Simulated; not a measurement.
# Si4O2, PBEsol: a self-consistent calculation at fixed positions

Program: an electronic-structure code (development build), plane waves with its own PAW datasets. The cell is a known structure type with other elements put in, then strained and with its atoms displaced. It was generated, and needn't be a real material.

## Input

Lengths are in Å, energies in eV and positions fractional. Keys for the starting density, mixing and convergence are left out.

```yaml
crystal:
  lattice:
    - [3.589189, -0.001333, 0.001692]
    - [-1.795749, 3.10086, 0.001088]
    - [0.004145, 0.005469, 8.78077]
  atoms:
    - { symbol: Si, position: [0.049396, 0.998145, 0.394944] }
    - { symbol: Si, position: [0.970388, 0.99088, 0.614897] }
    - { symbol: Si, position: [0.689716, 0.328004, 0.021583] }
    - { symbol: Si, position: [0.368833, 0.666797, 0.980367] }
    - { symbol: O, position: [0.706459, 0.342164, 0.309478] }
    - { symbol: O, position: [0.34972, 0.634512, 0.681978] }
kpoints:
  mp_grid: { grid: [6, 6, 2], shift: [0.0, 0.0, 0.0] }
magnetization:
  spin_polarized: false
scf:
  occupations: { method: fermi_dirac }
  lower_state_search: "off"
hamiltonian:
  pseudopotentials: { kind: paw }
  xc: pbesol
basis:
  ecutwfc: 420
```

## Result

- Free energy: -3600.7462 eV per cell, -600.1244 eV per atom (its zero depends on the PAW datasets)
- Energy extrapolated to zero smearing: -3600.7138 eV per cell
- Valence electrons: 28
- k-points at the start of the run: 40
- Spin: not polarised

Electrons near each atom are the smooth valence density's integral over a sphere (radii in Å: Si 1.40, O 0.95). The spheres may overlap, only waves up to 11 Å⁻¹ are summed, and the values aren't ionic charges.

| Atom | Electrons |
|---|---|
| Si 1 | 3.36 |
| Si 2 | 3.50 |
| Si 3 | 3.94 |
| Si 4 | 3.94 |
| O 5 | 5.43 |
| O 6 | 5.47 |

Long-wave Fourier components of the smooth valence density, as its integral over the cell times exp(-iG·r), in electrons:

| h k l | d, Å | Re | Im |
|---|---|---|---|
| 0 0 1 | 8.781 | -2.89 | 0.00 |
| 0 0 2 | 4.390 | -2.01 | -0.50 |
| 1 -1 0 | 3.107 | -2.94 | 1.03 |
| 1 0 0 | 3.105 | -3.00 | 0.78 |
| 0 1 0 | 3.100 | -4.42 | -0.33 |
| 1 -1 1 | 2.929 | -8.24 | 1.70 |
| 1 -1 -1 | 2.929 | 6.27 | -2.12 |
| 1 0 1 | 2.929 | 5.93 | -0.95 |
| 0 0 3 | 2.927 | 10.5 | 0.56 |
| 1 0 -1 | 2.926 | -8.05 | 1.42 |
| 0 1 1 | 2.925 | -6.96 | -0.44 |
| 0 1 -1 | 2.922 | 6.09 | 0.27 |
| 1 0 2 | 2.537 | -2.53 | 0.36 |
| 1 -1 2 | 2.537 | 7.03 | -1.37 |

This state isn't known to be the ground state.
